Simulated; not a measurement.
# CaI2, PBE with spin-orbit coupling: a self-consistent calculation at fixed positions

Program: an electronic-structure code (development build), plane waves with its own PAW datasets. The cell is a known structure type with other elements put in, at an estimated volume. It was generated, and needn't be a real material.

## Input

Lengths are in Å, energies in eV and positions fractional. Keys for the starting density, mixing and convergence are left out.

```yaml
crystal:
  lattice:
    - [2.784294, 4.822535, 0.0]
    - [-2.784294, 4.822535, 0.0]
    - [0.0, 0.0, 3.894589]
  atoms:
    - { symbol: Ca, position: [0.0, 0.0, 0.0] }
    - { symbol: I, position: [0.3333, 0.3334, 0.42] }
    - { symbol: I, position: [0.6667, 0.6666, 0.58] }
kpoints:
  mp_grid: { grid: [4, 4, 5], shift: [0.0, 0.0, 0.5] }
magnetization:
  noncollinear: true
  spin_orbit: true
scf:
  occupations: { method: cold, width: 0.1747 }
hamiltonian:
  pseudopotentials: { kind: paw_fr }
  xc: pbe
basis:
  ecutwfc: 420
```

## Result

- Free energy: -16851.1655 eV per cell, -5617.0552 eV per atom (its zero depends on the PAW datasets)
- Energy extrapolated to zero smearing: -16851.1688 eV per cell
- Valence electrons: 44
- k-points at the start of the run: 27
- Spin: spinor wavefunctions, with every site's spin moment under 0.01 μB

Electrons near each atom are the smooth valence density's integral over a sphere (radii in Å: Ca 1.40, I 1.40). The spheres may overlap, only waves up to 11 Å⁻¹ are summed, and the values aren't ionic charges.

| Atom | Electrons |
|---|---|
| Ca 1 | 8.21 |
| I 2 | 15.12 |
| I 3 | 15.12 |

Long-wave Fourier components of the smooth valence density, as its integral over the cell times exp(-iG·r), in electrons:

| h k l | d, Å | Re | Im |
|---|---|---|---|
| 0 1 0 | 4.822 | -6.34 | 0.00 |
| 1 0 0 | 4.822 | -6.32 | 0.00 |
| 1 1 0 | 4.822 | -6.32 | 0.00 |
| 0 0 1 | 3.895 | -14.8 | 0.00 |
| 0 1 1 | 3.030 | 5.99 | 0.00 |
| 0 1 -1 | 3.030 | 23.1 | 0.00 |
| 1 0 1 | 3.030 | 5.97 | 0.00 |
| 1 0 -1 | 3.030 | 23.1 | 0.00 |
| 1 1 1 | 3.030 | 23.1 | 0.00 |
| 1 1 -1 | 3.030 | 5.97 | 0.00 |
| 1 2 0 | 2.784 | 24.1 | 0.00 |
| 1 -1 0 | 2.784 | 24.1 | 0.00 |
| 2 1 0 | 2.784 | 24.1 | 0.00 |
| 0 2 0 | 2.411 | -3.72 | 0.00 |

This state isn't known to be the ground state.
